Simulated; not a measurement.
# RbF3Pb, CAM-B3LYP: a self-consistent calculation at fixed positions

Program: an electronic-structure code (development build), plane waves with its own PAW datasets. The cell is a known structure type with other elements put in, then strained and with its atoms displaced. It was generated, and needn't be a real material.

## Input

Lengths are in Å, energies in eV and positions fractional. Keys for the starting density, mixing and convergence are left out.

```yaml
crystal:
  lattice:
    - [4.726325, -0.019199, 0.031106]
    - [-0.019199, 4.688579, -0.042124]
    - [0.031106, -0.042124, 4.663292]
  atoms:
    - { symbol: Rb, position: [0.500301, 0.513438, 0.490475] }
    - { symbol: F, position: [0.519107, 0.97118, 0.98914] }
    - { symbol: F, position: [0.00951, 0.495768, 0.961049] }
    - { symbol: F, position: [0.03429, 0.012283, 0.48895] }
    - { symbol: Pb, position: [0.976795, 0.997073, 0.9915] }
kpoints:
  mp_grid: { grid: [2, 2, 2], shift: [0, 0, 0] }
magnetization:
  spin_polarized: false
scf:
  occupations: { method: fermi_dirac }
hamiltonian:
  pseudopotentials: { kind: paw }
  xc: cam_b3lyp
basis:
  ecutwfc: 420
```

## Result

The hybrid ran on the mesh above. Its free energy and density were then corrected to a 4×4×4 mesh, by adding the change that a BLYP run showed between the two meshes.

- Free energy: -17658.3689 eV per cell, -3531.6738 eV per atom (its zero depends on the PAW datasets)
- Valence electrons: 44
- k-points at the start of the run: 8
- Spin: not polarised

Electrons near each atom are the smooth valence density's integral over a sphere (radii in Å: Rb 1.40, F 0.96, Pb 1.40). The spheres may overlap, only waves up to 11 Å⁻¹ are summed, and the values aren't ionic charges.

| Atom | Electrons |
|---|---|
| Rb 1 | 7.42 |
| F 2 | 6.73 |
| F 3 | 6.72 |
| F 4 | 6.72 |
| Pb 5 | 11.93 |

Long-wave Fourier components of the smooth valence density, as the integral over the cell of the density times exp(-iG·r), in electrons:

| h k l | d, Å | Re | Im |
|---|---|---|---|
| 1 0 0 | 4.726 | 10.4 | 0.45 |
| 0 1 0 | 4.688 | 10.5 | 1.21 |
| 0 0 1 | 4.662 | 10.4 | 1.75 |
| 1 -1 0 | 3.342 | 7.26 | 2.85 |
| 1 0 1 | 3.341 | 6.91 | 4.11 |
| 0 1 -1 | 3.336 | 7.20 | 1.84 |
| 1 1 0 | 3.315 | 6.67 | -0.96 |
| 1 0 -1 | 3.297 | 7.01 | 1.42 |
| 0 1 1 | 3.276 | 6.94 | 0.38 |
| 1 -1 1 | 2.745 | -12.5 | 1.43 |
| 1 1 -1 | 2.706 | -12.0 | 4.58 |
| 1 1 1 | 2.697 | -12.4 | 0.90 |
| 1 -1 -1 | 2.688 | -11.8 | 5.05 |
| 2 0 0 | 2.363 | 21.8 | -2.06 |

This state isn't known to be the ground state.
